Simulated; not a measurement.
# Si2Se2Zr2, PBE: a self-consistent calculation at fixed positions

Program: an electronic-structure code (development build), plane waves with its own PAW datasets. The cell matches entry 9008350 of the Crystallography Open Database, at 1.026 times its volume per atom.

## Input

Lengths are in Å, energies in eV and positions fractional. Keys for the starting density, mixing and convergence are left out.

```yaml
crystal:
  lattice:
    - [3.65466, 0.0, 0.0]
    - [0.0, 3.65466, 0.0]
    - [0.0, 0.0, 8.430728]
  atoms:
    - { symbol: Si, position: [0.0, 0.0, 0.0] }
    - { symbol: Si, position: [0.5, 0.5, 0.0] }
    - { symbol: Se, position: [0.5, 0.0, 0.6219] }
    - { symbol: Se, position: [0.0, 0.5, 0.3781] }
    - { symbol: Zr, position: [0.5, 0.0, 0.2574] }
    - { symbol: Zr, position: [0.0, 0.5, 0.7426] }
kpoints:
  mp_grid: { grid: [5, 5, 2], shift: [0.0, 0.0, 0.5] }
magnetization:
  spin_polarized: false
scf:
  occupations: { method: fermi_dirac }
  lower_state_search: "off"
hamiltonian:
  pseudopotentials: { kind: paw }
  xc: pbe
basis:
  ecutwfc: 420
```

## Result

- Free energy: -20583.9693 eV per cell, -3430.6615 eV per atom (its zero depends on the PAW datasets)
- Energy extrapolated to zero smearing: -20583.9380 eV per cell
- Valence electrons: 64
- k-points at the start of the run: 6
- Spin: not polarised

Electrons near each atom are the smooth valence density's integral over a sphere (radii in Å: Si 1.40, Se 1.40, Zr 1.40). The spheres may overlap, only waves up to 11 Å⁻¹ are summed, and the values aren't ionic charges.

| Atom | Electrons |
|---|---|
| Si 1 | 3.48 |
| Si 2 | 3.48 |
| Se 3 | 15.16 |
| Se 4 | 15.16 |
| Zr 5 | 10.05 |
| Zr 6 | 10.05 |

Long-wave Fourier components of the smooth valence density, as its integral over the cell times exp(-iG·r), in electrons:

| h k l | d, Å | Re | Im |
|---|---|---|---|
| 0 0 1 | 8.431 | -15.9 | 0.00 |
| 0 0 2 | 4.215 | -10.9 | 0.00 |
| 0 1 1 | 3.353 | 0.00 | 2.87 |
| 0 1 -1 | 3.353 | 0.00 | -2.87 |
| 1 0 1 | 3.353 | 0.00 | -2.87 |
| 1 0 -1 | 3.353 | 0.00 | 2.87 |
| 0 0 3 | 2.810 | 16.8 | 0.00 |
| 0 1 2 | 2.761 | 0.00 | -19.7 |
| 0 1 -2 | 2.761 | 0.00 | 19.7 |
| 1 0 2 | 2.761 | 0.00 | 19.7 |
| 1 0 -2 | 2.761 | 0.00 | -19.7 |
| 1 1 0 | 2.584 | -28.0 | 0.00 |
| 1 -1 0 | 2.584 | -28.0 | 0.00 |
| 1 1 1 | 2.471 | 15.0 | 0.00 |

This state isn't known to be the ground state.
